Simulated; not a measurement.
# S8PbMo6, PBEsol: a self-consistent calculation at fixed positions

Program: an electronic-structure code (development build), plane waves with its own PAW datasets. The cell matches entry 1537987 of the Crystallography Open Database, at 1.004 times its volume per atom.

## Input

Lengths are in Å, energies in eV and positions fractional. Keys for the starting density, mixing and convergence are left out.

```yaml
crystal:
  lattice:
    - [4.605563, 2.659019, 3.819443]
    - [-4.605563, 2.659019, 3.819443]
    - [0.0, -5.318049, 3.819443]
  atoms:
    - { symbol: S, position: [0.243, 0.243, 0.243] }
    - { symbol: S, position: [0.757, 0.757, 0.757] }
    - { symbol: S, position: [0.3827, 0.1233, 0.7435] }
    - { symbol: S, position: [0.7435, 0.3827, 0.1233] }
    - { symbol: S, position: [0.1233, 0.7435, 0.3827] }
    - { symbol: S, position: [0.6173, 0.8767, 0.2565] }
    - { symbol: S, position: [0.2565, 0.6173, 0.8767] }
    - { symbol: S, position: [0.8767, 0.2565, 0.6173] }
    - { symbol: Pb, position: [0.0, 0.0, 0.0] }
    - { symbol: Mo, position: [0.228, 0.4144, 0.5627] }
    - { symbol: Mo, position: [0.5627, 0.228, 0.4144] }
    - { symbol: Mo, position: [0.4144, 0.5627, 0.228] }
    - { symbol: Mo, position: [0.772, 0.5856, 0.4373] }
    - { symbol: Mo, position: [0.4373, 0.772, 0.5856] }
    - { symbol: Mo, position: [0.5856, 0.4373, 0.772] }
kpoints:
  mp_grid: { grid: [3, 3, 3], shift: [0.5, 0.5, 0.5] }
magnetization:
  spin_polarized: false
scf:
  occupations: { method: fermi_dirac }
  lower_state_search: "off"
hamiltonian:
  pseudopotentials: { kind: paw }
  xc: pbesol
basis:
  ecutwfc: 420
```

## Result

- Free energy: -48230.2473 eV per cell, -3215.3498 eV per atom (its zero depends on the PAW datasets)
- Energy extrapolated to zero smearing: -48230.1026 eV per cell
- Valence electrons: 146
- k-points at the start of the run: 6
- Spin: not polarised

Electrons near each atom are the smooth valence density's integral over a sphere (radii in Å: S 1.32, Pb 1.40, Mo 1.40). The spheres may overlap, only waves up to 11 Å⁻¹ are summed, and the values aren't ionic charges.

| Atom | Electrons |
|---|---|
| S 1 | 5.56 |
| S 2 | 5.56 |
| S 3 | 5.47 |
| S 4 | 5.47 |
| S 5 | 5.47 |
| S 6 | 5.47 |
| S 7 | 5.47 |
| S 8 | 5.47 |
| Pb 9 | 11.83 |
| Mo 10 | 12.97 |
| Mo 11 | 12.97 |
| Mo 12 | 12.97 |
| Mo 13 | 12.97 |
| Mo 14 | 12.97 |
| Mo 15 | 12.97 |

Long-wave Fourier components of the smooth valence density, as its integral over the cell times exp(-iG·r), in electrons:

| h k l | d, Å | Re | Im |
|---|---|---|---|
| 0 1 0 | 6.547 | -28.4 | 0.00 |
| 1 0 0 | 6.547 | -28.4 | 0.00 |
| 0 0 1 | 6.547 | -28.4 | 0.00 |
| 1 0 1 | 4.653 | 18.2 | 0.00 |
| 1 1 0 | 4.653 | 18.2 | 0.00 |
| 0 1 1 | 4.653 | 18.2 | 0.00 |
| 0 1 -1 | 4.606 | 17.0 | 0.00 |
| 1 0 -1 | 4.606 | 17.0 | 0.00 |
| 1 -1 0 | 4.606 | 17.0 | 0.00 |
| 1 1 1 | 3.819 | 23.7 | 0.00 |
| 1 -1 1 | 3.767 | 12.6 | 0.00 |
| 1 1 -1 | 3.767 | 12.6 | 0.00 |
| 1 -1 -1 | 3.767 | 12.6 | 0.00 |
| 0 2 0 | 3.273 | 0.59 | 0.00 |

This state isn't known to be the ground state.
